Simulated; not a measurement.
# Cu4B2Ag2S8, r2SCAN: a self-consistent calculation at fixed positions

Program: an electronic-structure code (development build), plane waves with its own PAW datasets. The cell is a known structure type with other elements put in, at an estimated volume. It was generated, and needn't be a real material.

## Input

Lengths are in Å, energies in eV and positions fractional. Keys for the starting density, mixing and convergence are left out.

```yaml
crystal:
  lattice:
    - [-5.257755, 0.0, 0.0]
    - [2.628877, 0.0, 10.093586]
    - [2.628877, 5.857594, 0.0]
  atoms:
    - { symbol: Cu, position: [0.1942, 0.3884, 0.75] }
    - { symbol: Cu, position: [0.5558, 0.1116, 0.75] }
    - { symbol: Cu, position: [0.8058, 0.6116, 0.25] }
    - { symbol: Cu, position: [0.4442, 0.8884, 0.25] }
    - { symbol: B, position: [0.625, 0.25, 0.25] }
    - { symbol: B, position: [0.375, 0.75, 0.75] }
    - { symbol: Ag, position: [0.125, 0.25, 0.25] }
    - { symbol: Ag, position: [0.875, 0.75, 0.75] }
    - { symbol: S, position: [0.8718, 0.1352, 0.4522] }
    - { symbol: S, position: [0.2634, 0.1352, 0.0478] }
    - { symbol: S, position: [0.7844, 0.3648, 0.0478] }
    - { symbol: S, position: [0.5804, 0.3648, 0.4522] }
    - { symbol: S, position: [0.1282, 0.8648, 0.5478] }
    - { symbol: S, position: [0.7366, 0.8648, 0.9522] }
    - { symbol: S, position: [0.2156, 0.6352, 0.9522] }
    - { symbol: S, position: [0.4196, 0.6352, 0.5478] }
kpoints:
  mp_grid: { grid: [4, 2, 3], shift: [0.5, 0.5, 0.5] }
magnetization:
  spin_polarized: false
scf:
  occupations: { method: cold, width: 0.0622 }
  lower_state_search: "off"
hamiltonian:
  pseudopotentials: { kind: paw }
  xc: r2scan
basis:
  ecutwfc: 500
```

## Result

- Free energy: -49284.9789 eV per cell, -3080.3112 eV per atom (its zero depends on the PAW datasets)
- Energy extrapolated to zero smearing: -49284.9778 eV per cell
- Valence electrons: 168
- k-points at the start of the run: 12
- Spin: not polarised

Electrons near each atom are the smooth valence density's integral over a sphere (radii in Å: Cu 1.40, B 1.15, Ag 1.40, S 1.32). The spheres may overlap, only waves up to 11 Å⁻¹ are summed, and the values aren't ionic charges.

| Atom | Electrons |
|---|---|
| Cu 1 | 17.83 |
| Cu 2 | 17.83 |
| Cu 3 | 17.83 |
| Cu 4 | 17.83 |
| B 5 | 3.12 |
| B 6 | 3.12 |
| Ag 7 | 18.55 |
| Ag 8 | 18.55 |
| S 9 | 5.40 |
| S 10 | 5.40 |
| S 11 | 5.40 |
| S 12 | 5.40 |
| S 13 | 5.40 |
| S 14 | 5.40 |
| S 15 | 5.40 |
| S 16 | 5.40 |

Long-wave Fourier components of the smooth valence density, as its integral over the cell times exp(-iG·r), in electrons:

| h k l | d, Å | Re | Im |
|---|---|---|---|
| 0 1 -1 | 5.066 | 0.73 | 0.00 |
| 0 1 1 | 5.066 | -0.73 | 0.00 |
| 0 2 0 | 5.047 | -29.8 | 0.00 |
| 1 0 0 | 4.667 | -1.04 | 0.00 |
| 1 -1 0 | 4.667 | -1.04 | 0.00 |
| 1 0 -1 | 4.667 | -1.04 | 0.00 |
| 1 -1 -1 | 4.667 | 1.04 | 0.00 |
| 1 1 0 | 3.906 | -49.0 | 0.00 |
| 1 1 -1 | 3.906 | 49.0 | 0.00 |
| 1 -2 0 | 3.906 | -49.0 | 0.00 |
| 1 -2 -1 | 3.906 | -49.0 | 0.00 |
| 1 0 1 | 3.098 | 4.74 | 0.00 |
| 1 0 -2 | 3.098 | 4.74 | 0.00 |
| 1 -1 1 | 3.098 | -4.74 | 0.00 |

This state isn't known to be the ground state.
